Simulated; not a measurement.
# TbN3, PBE: a self-consistent calculation at fixed positions

Program: an electronic-structure code (development build), plane waves with its own PAW datasets. The system is an isolated atom, molecule or cluster in a periodic box.

## Input

Lengths are in Å, energies in eV and positions fractional. Keys for the starting density, mixing and convergence are left out.

```yaml
crystal:
  lattice:
    - [12.544191, 0.0, 0.0]
    - [0.0, 12.544191, 0.0]
    - [0.0, 0.0, 12.544191]
  atoms:
    - { symbol: Tb, position: [0.5, 0.5, 0.5] }
    - { symbol: "N", position: [0.34581821, 0.5, 0.413285024] }
    - { symbol: "N", position: [0.5, 0.34581821, 0.413285024] }
    - { symbol: "N", position: [0.5, 0.65418179, 0.413285024] }
kpoints:
  mp_grid: { grid: [1, 1, 1], shift: [0.0, 0.0, 0.0] }
magnetization:
  spin_polarized: false
scf:
  occupations: { method: fermi_dirac }
  lower_state_search: "off"
hamiltonian:
  pseudopotentials: { kind: paw }
  xc: pbe
basis:
  ecutwfc: 420
```

## Result

- Free energy: -11078.6919 eV per cell, -2769.6730 eV per atom (its zero depends on the PAW datasets)
- Energy extrapolated to zero smearing: -11078.3608 eV per cell
- Valence electrons: 34
- k-points at the start of the run: 1
- Spin: not polarised

Electrons near each atom are the smooth valence density's integral over a sphere (radii in Å: Tb 1.40, N 1.02). The spheres may overlap, only waves up to 11 Å⁻¹ are summed, and the values aren't ionic charges.

| Atom | Electrons |
|---|---|
| Tb 1 | 17.09 |
| N 2 | 4.24 |
| N 3 | 4.27 |
| N 4 | 4.27 |

Long-wave Fourier components of the smooth valence density, as its integral over the cell times exp(-iG·r), in electrons:

| h k l | d, Å | Re | Im |
|---|---|---|---|
| 0 0 1 | 12.544 | -30.8 | -8.13 |
| 0 1 0 | 12.544 | -28.5 | 0.00 |
| 1 0 0 | 12.544 | -30.8 | -4.29 |
| 0 1 1 | 8.870 | 26.1 | 5.63 |
| 0 1 -1 | 8.870 | 26.1 | -5.63 |
| 1 0 1 | 8.870 | 25.9 | 10.3 |
| 1 0 -1 | 8.870 | 30.2 | -3.19 |
| 1 1 0 | 8.870 | 25.5 | 4.16 |
| 1 -1 0 | 8.870 | 25.5 | 4.16 |
| 1 1 1 | 7.242 | -21.6 | -7.82 |
| 1 1 -1 | 7.242 | -25.7 | 0.91 |
| 1 -1 1 | 7.242 | -21.6 | -7.82 |
| 1 -1 -1 | 7.242 | -25.7 | 0.91 |
| 0 0 2 | 6.272 | 22.8 | 12.7 |

This state isn't known to be the ground state.
